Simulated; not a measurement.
# Co4Br4, r2SCAN: a self-consistent calculation at fixed positions

Program: an electronic-structure code (development build), plane waves with its own PAW datasets. The cell is a known structure type with other elements put in, at an estimated volume. It was generated, and needn't be a real material.

## Input

Lengths are in Å, energies in eV and positions fractional. Keys for the starting density, mixing and convergence are left out.

```yaml
crystal:
  lattice:
    - [4.965208, 0.0, 0.0]
    - [0.0, 4.965208, 0.0]
    - [0.0, 0.0, 4.965208]
  atoms:
    - { symbol: Co, position: [0.5, 0.0, 0.0] }
    - { symbol: Co, position: [0.0, 0.0, 0.5] }
    - { symbol: Co, position: [0.0, 0.5, 0.0] }
    - { symbol: Co, position: [0.5, 0.5, 0.5] }
    - { symbol: Br, position: [0.0, 0.0, 0.0] }
    - { symbol: Br, position: [0.0, 0.5, 0.5] }
    - { symbol: Br, position: [0.5, 0.5, 0.0] }
    - { symbol: Br, position: [0.5, 0.0, 0.5] }
kpoints:
  mp_grid: { grid: [4, 4, 4], shift: [0.5, 0.5, 0.5] }
magnetization:
  spin_polarized: false
scf:
  occupations: { method: gaussian, width: 0.2864 }
  lower_state_search: "off"
hamiltonian:
  pseudopotentials: { kind: paw }
  xc: r2scan
basis:
  ecutwfc: 500
```

## Result

- Free energy: -31692.2607 eV per cell, -3961.5326 eV per atom (its zero depends on the PAW datasets)
- Energy extrapolated to zero smearing: -31692.0406 eV per cell
- Valence electrons: 96
- k-points at the start of the run: 4
- Spin: not polarised

Electrons near each atom are the smooth valence density's integral over a sphere (radii in Å: Co 1.39, Br 1.40). The spheres may overlap, only waves up to 11 Å⁻¹ are summed, and the values aren't ionic charges.

| Atom | Electrons |
|---|---|
| Co 1 | 16.72 |
| Co 2 | 16.72 |
| Co 3 | 16.72 |
| Co 4 | 16.72 |
| Br 5 | 6.37 |
| Br 6 | 6.37 |
| Br 7 | 6.37 |
| Br 8 | 6.37 |

Long-wave Fourier components of the smooth valence density, as its integral over the cell times exp(-iG·r), in electrons:

| h k l | d, Å | Re | Im |
|---|---|---|---|
| 1 1 1 | 2.867 | -39.2 | 0.00 |
| 1 1 -1 | 2.867 | -39.2 | 0.00 |
| 1 -1 1 | 2.867 | -39.2 | 0.00 |
| 1 -1 -1 | 2.867 | -39.2 | 0.00 |
| 0 0 2 | 2.483 | 52.8 | 0.00 |
| 0 2 0 | 2.483 | 52.8 | 0.00 |
| 2 0 0 | 2.483 | 52.8 | 0.00 |
| 0 2 2 | 1.756 | 35.4 | 0.00 |
| 0 2 -2 | 1.756 | 35.4 | 0.00 |
| 2 0 2 | 1.756 | 35.4 | 0.00 |
| 2 0 -2 | 1.756 | 35.4 | 0.00 |
| 2 2 0 | 1.756 | 35.4 | 0.00 |
| 2 -2 0 | 1.756 | 35.4 | 0.00 |

This state isn't known to be the ground state.
